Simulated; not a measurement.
# Cu3NbS4, PBE: a self-consistent calculation at fixed positions

Program: an electronic-structure code (development build), plane waves with its own PAW datasets. The cell is strained, with displaced atoms. It was generated, and needn't be a real material.

## Input

Lengths are in Å, energies in eV and positions fractional. Keys for the starting density, mixing and convergence are left out.

```yaml
crystal:
  lattice:
    - [5.397732, 0.017305, -0.037763]
    - [0.017305, 5.347879, -0.022682]
    - [-0.037763, -0.022682, 5.414126]
  atoms:
    - { symbol: Cu, position: [0.465964, 0.981416, 0.983336] }
    - { symbol: Cu, position: [0.999011, 0.487627, 0.979252] }
    - { symbol: Cu, position: [0.993412, 0.004383, 0.469967] }
    - { symbol: Nb, position: [0.996096, 0.00939, 0.026107] }
    - { symbol: S, position: [0.251996, 0.249644, 0.240213] }
    - { symbol: S, position: [0.247066, 0.729373, 0.761488] }
    - { symbol: S, position: [0.764909, 0.764742, 0.216712] }
    - { symbol: S, position: [0.759046, 0.249758, 0.751334] }
kpoints:
  mp_grid: { grid: [4, 4, 4], shift: [0.0, 0.5, 0.0] }
magnetization:
  spin_polarized: false
scf:
  occupations: { method: fermi_dirac }
  lower_state_search: "off"
hamiltonian:
  pseudopotentials: { kind: paw }
  xc: pbe
basis:
  ecutwfc: 420
```

## Result

- Free energy: -28039.4580 eV per cell, -3504.9322 eV per atom (its zero depends on the PAW datasets)
- Energy extrapolated to zero smearing: -28039.4579 eV per cell
- Valence electrons: 94
- k-points at the start of the run: 32
- Spin: not polarised

Electrons near each atom are the smooth valence density's integral over a sphere (radii in Å: Cu 1.40, Nb 1.40, S 1.32). The spheres may overlap, only waves up to 11 Å⁻¹ are summed, and the values aren't ionic charges.

| Atom | Electrons |
|---|---|
| Cu 1 | 18.96 |
| Cu 2 | 19.09 |
| Cu 3 | 18.88 |
| Nb 4 | 12.16 |
| S 5 | 5.59 |
| S 6 | 5.49 |
| S 7 | 5.75 |
| S 8 | 5.51 |

Long-wave Fourier components of the smooth valence density, as the integral over the cell of the density times exp(-iG·r), in electrons:

| h k l | d, Å | Re | Im |
|---|---|---|---|
| 0 0 1 | 5.414 | 29.2 | -0.75 |
| 1 0 0 | 5.397 | 28.7 | -2.65 |
| 0 1 0 | 5.348 | 27.3 | -0.47 |
| 1 0 -1 | 3.849 | -7.23 | 0.56 |
| 0 1 -1 | 3.821 | -7.00 | 6.93 |
| 1 1 0 | 3.811 | -6.48 | -5.57 |
| 1 0 1 | 3.796 | -6.45 | -7.40 |
| 0 1 1 | 3.789 | -7.48 | -4.31 |
| 1 -1 0 | 3.787 | -7.36 | 1.95 |
| 1 1 -1 | 3.140 | -37.6 | -10.1 |
| 1 -1 -1 | 3.109 | -36.0 | 17.7 |
| 1 -1 1 | 3.097 | -36.4 | -19.1 |
| 1 1 1 | 3.093 | -35.6 | -2.78 |
| 0 0 2 | 2.707 | 37.1 | 8.83 |

This state isn't known to be the ground state.
